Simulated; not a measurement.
# DyRh2In, r2SCAN: a self-consistent calculation at fixed positions

Program: an electronic-structure code (development build), plane waves with its own PAW datasets. The cell is a known structure type with other elements put in, then strained and with its atoms displaced. It was generated, and needn't be a real material.

## Input

Lengths are in Å, energies in eV and positions fractional. Keys for the starting density, mixing and convergence are left out.

```yaml
crystal:
  lattice:
    - [0.003287, 3.294698, 3.287409]
    - [3.289454, 0.0069, 3.283796]
    - [3.289377, 3.291008, 0.006978]
  atoms:
    - { symbol: Dy, position: [0.483348, 0.498082, 0.54418] }
    - { symbol: Rh, position: [0.256583, 0.284224, 0.22851] }
    - { symbol: Rh, position: [0.761772, 0.765279, 0.714866] }
    - { symbol: In, position: [0.01509, 0.020836, 0.010356] }
kpoints:
  mp_grid: { grid: [5, 5, 5], shift: [0.0, 0.5, 0.5] }
magnetization:
  spin_polarized: false
scf:
  occupations: { method: cold, width: 0.0171 }
hamiltonian:
  pseudopotentials: { kind: paw }
  xc: r2scan
basis:
  ecutwfc: 500
```

## Result

- Free energy: -29058.1579 eV per cell, -7264.5395 eV per atom (its zero depends on the PAW datasets)
- Energy extrapolated to zero smearing: -29058.1576 eV per cell
- Valence electrons: 67
- k-points at the start of the run: 63
- Spin: not polarised

Electrons near each atom are the smooth valence density's integral over a sphere (radii in Å: Dy 1.40, Rh 1.40, In 1.40). The spheres may overlap, only waves up to 11 Å⁻¹ are summed, and the values aren't ionic charges.

| Atom | Electrons |
|---|---|
| Dy 1 | 18.12 |
| Rh 2 | 16.32 |
| Rh 3 | 16.33 |
| In 4 | 11.66 |

Long-wave Fourier components of the smooth valence density, as its integral over the cell times exp(-iG·r), in electrons:

| h k l | d, Å | Re | Im |
|---|---|---|---|
| 1 1 1 | 3.801 | -3.57 | -0.33 |
| 1 0 0 | 3.796 | -5.11 | -2.41 |
| 0 1 0 | 3.791 | -7.14 | -1.12 |
| 0 0 1 | 3.791 | -6.10 | 3.23 |
| 1 0 1 | 3.289 | -1.66 | -6.43 |
| 0 1 1 | 3.288 | -2.04 | -5.66 |
| 1 1 0 | 3.282 | -1.29 | 4.64 |
| 2 1 1 | 2.327 | 31.9 | -4.27 |
| 1 1 2 | 2.326 | 30.8 | -3.96 |
| 1 -1 0 | 2.324 | 32.2 | 2.76 |
| 1 2 1 | 2.324 | 31.3 | -6.96 |
| 1 0 -1 | 2.322 | 31.1 | -0.26 |
| 0 1 -1 | 2.320 | 31.0 | -2.89 |
| 2 1 2 | 1.986 | -5.27 | 0.61 |

This state isn't known to be the ground state.
